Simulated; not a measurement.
# N3O6CdCs, a composed functional: a self-consistent calculation at fixed positions

Program: an electronic-structure code (development build), plane waves with its own PAW datasets. The cell is disordered. It was generated, and needn't be a real material.

## Input

Lengths are in Å, energies in eV and positions fractional. Keys for the starting density, mixing and convergence are left out.

```yaml
crystal:
  lattice:
    - [6.111601, 0.881987, 0.756471]
    - [1.054044, 4.944092, -0.481029]
    - [1.528149, -0.218919, 5.804254]
  atoms:
    - { symbol: "N", position: [0.573462, 0.552795, 0.710961] }
    - { symbol: "N", position: [0.779314, 0.604091, 0.233006] }
    - { symbol: "N", position: [0.239534, 0.71128, 0.713649] }
    - { symbol: O, position: [0.395622, 0.49844, 0.358935] }
    - { symbol: O, position: [0.775197, 0.954509, 0.134495] }
    - { symbol: O, position: [0.107263, 0.429476, 0.828505] }
    - { symbol: Cd, position: [0.78455, 0.073516, 0.754798] }
    - { symbol: O, position: [0.594801, 0.233779, 0.475891] }
    - { symbol: O, position: [0.769521, 0.612629, 0.881875] }
    - { symbol: O, position: [0.05608, 0.582432, 0.567461] }
    - { symbol: Cs, position: [0.226029, 0.047193, 0.176217] }
kpoints:
  mp_grid: { grid: [4, 4, 4], shift: [0.5, 0.0, 0.0] }
magnetization:
  spin_polarized: false
scf:
  occupations: { method: fermi_dirac }
  lower_state_search: "off"
hamiltonian:
  pseudopotentials: { kind: paw }
  xc: { exchange: { b88: 0.66, rpbe: 0.34 }, correlation: lyp }
basis:
  ecutwfc: 420
```

## Result

- Free energy: -18492.8128 eV per cell, -1681.1648 eV per atom (its zero depends on the PAW datasets)
- Energy extrapolated to zero smearing: -18492.6818 eV per cell
- Valence electrons: 80
- k-points at the start of the run: 32
- Spin: not polarised

Electrons near each atom are the smooth valence density's integral over a sphere (radii in Å: N 1.02, O 0.95, Cd 1.40, Cs 1.40). The spheres may overlap, only waves up to 11 Å⁻¹ are summed, and the values aren't ionic charges.

| Atom | Electrons |
|---|---|
| N 1 | 4.29 |
| N 2 | 4.10 |
| N 3 | 4.22 |
| O 4 | 5.24 |
| O 5 | 5.31 |
| O 6 | 5.26 |
| Cd 7 | 18.48 |
| O 8 | 5.25 |
| O 9 | 5.30 |
| O 10 | 5.33 |
| Cs 11 | 6.71 |

Long-wave Fourier components of the smooth valence density, as its integral over the cell times exp(-iG·r), in electrons:

| h k l | d, Å | Re | Im |
|---|---|---|---|
| 0 0 1 | 5.460 | -1.85 | 17.3 |
| 1 0 0 | 5.353 | 3.80 | 17.9 |
| 1 0 1 | 4.980 | -6.22 | 13.5 |
| 0 1 0 | 4.675 | -1.01 | -1.15 |
| 1 1 0 | 4.475 | 6.79 | 17.5 |
| 0 1 -1 | 4.015 | 5.88 | 2.87 |
| 1 1 1 | 3.711 | -18.8 | -1.35 |
| 1 1 -1 | 3.256 | 1.04 | -15.9 |
| 1 0 -1 | 3.218 | 15.7 | -2.01 |
| 0 1 1 | 3.218 | 9.11 | 4.21 |
| 1 -1 1 | 3.170 | -7.77 | -8.54 |
| 1 -1 0 | 2.996 | -1.60 | 10.4 |
| 1 0 2 | 2.977 | -3.42 | -13.2 |
| 2 0 1 | 2.925 | -6.74 | -2.61 |

This state isn't known to be the ground state.
